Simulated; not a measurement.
# RhTm, PBE: a self-consistent calculation at fixed positions

Program: an electronic-structure code (development build), plane waves with its own PAW datasets. The cell is a known structure type with other elements put in, then strained and with its atoms displaced. It was generated, and needn't be a real material.

## Input

Lengths are in Å, energies in eV and positions fractional. Keys for the starting density, mixing and convergence are left out.

```yaml
crystal:
  lattice:
    - [3.207984, -0.001585, 0.007911]
    - [-0.001585, 3.213084, 0.006498]
    - [0.007911, 0.006498, 3.212086]
  atoms:
    - { symbol: Rh, position: [0.980451, 0.984521, 0.969548] }
    - { symbol: Tm, position: [0.492883, 0.489128, 0.493218] }
kpoints:
  mp_grid: { grid: [6, 6, 6], shift: [0.5, 0.5, 0.0] }
magnetization:
  spin_polarized: false
scf:
  occupations: { method: fermi_dirac }
  lower_state_search: "off"
hamiltonian:
  pseudopotentials: { kind: paw }
  xc: pbe
basis:
  ecutwfc: 420
```

## Result

- Free energy: -19315.0742 eV per cell, -9657.5371 eV per atom (its zero depends on the PAW datasets)
- Energy extrapolated to zero smearing: -19314.8901 eV per cell
- Valence electrons: 40
- k-points at the start of the run: 108
- Spin: not polarised

Electrons near each atom are the smooth valence density's integral over a sphere (radii in Å: Rh 1.40, Tm 1.40). The spheres may overlap, only waves up to 11 Å⁻¹ are summed, and the values aren't ionic charges.

| Atom | Electrons |
|---|---|
| Rh 1 | 16.47 |
| Tm 2 | 21.30 |

Long-wave Fourier components of the smooth valence density, as its integral over the cell times exp(-iG·r), in electrons:

| h k l | d, Å | Re | Im |
|---|---|---|---|
| 0 1 0 | 3.213 | -5.05 | -0.01 |
| 0 0 1 | 3.212 | -5.22 | 1.47 |
| 1 0 0 | 3.208 | -5.11 | 0.66 |
| 0 1 1 | 2.276 | 20.6 | 3.73 |
| 1 0 1 | 2.275 | 20.6 | 3.62 |
| 1 -1 0 | 2.271 | 21.0 | -0.10 |
| 1 1 0 | 2.269 | 20.7 | 3.21 |
| 0 1 -1 | 2.267 | 20.9 | -0.42 |
| 1 0 -1 | 2.264 | 20.9 | -0.52 |
| 1 1 1 | 1.859 | -5.22 | 0.68 |
| 1 -1 1 | 1.855 | -4.99 | 1.05 |
| 1 -1 -1 | 1.854 | -4.91 | -0.26 |
| 1 1 -1 | 1.848 | -4.83 | -0.58 |
| 0 2 0 | 1.607 | 13.2 | 2.07 |

This state isn't known to be the ground state.
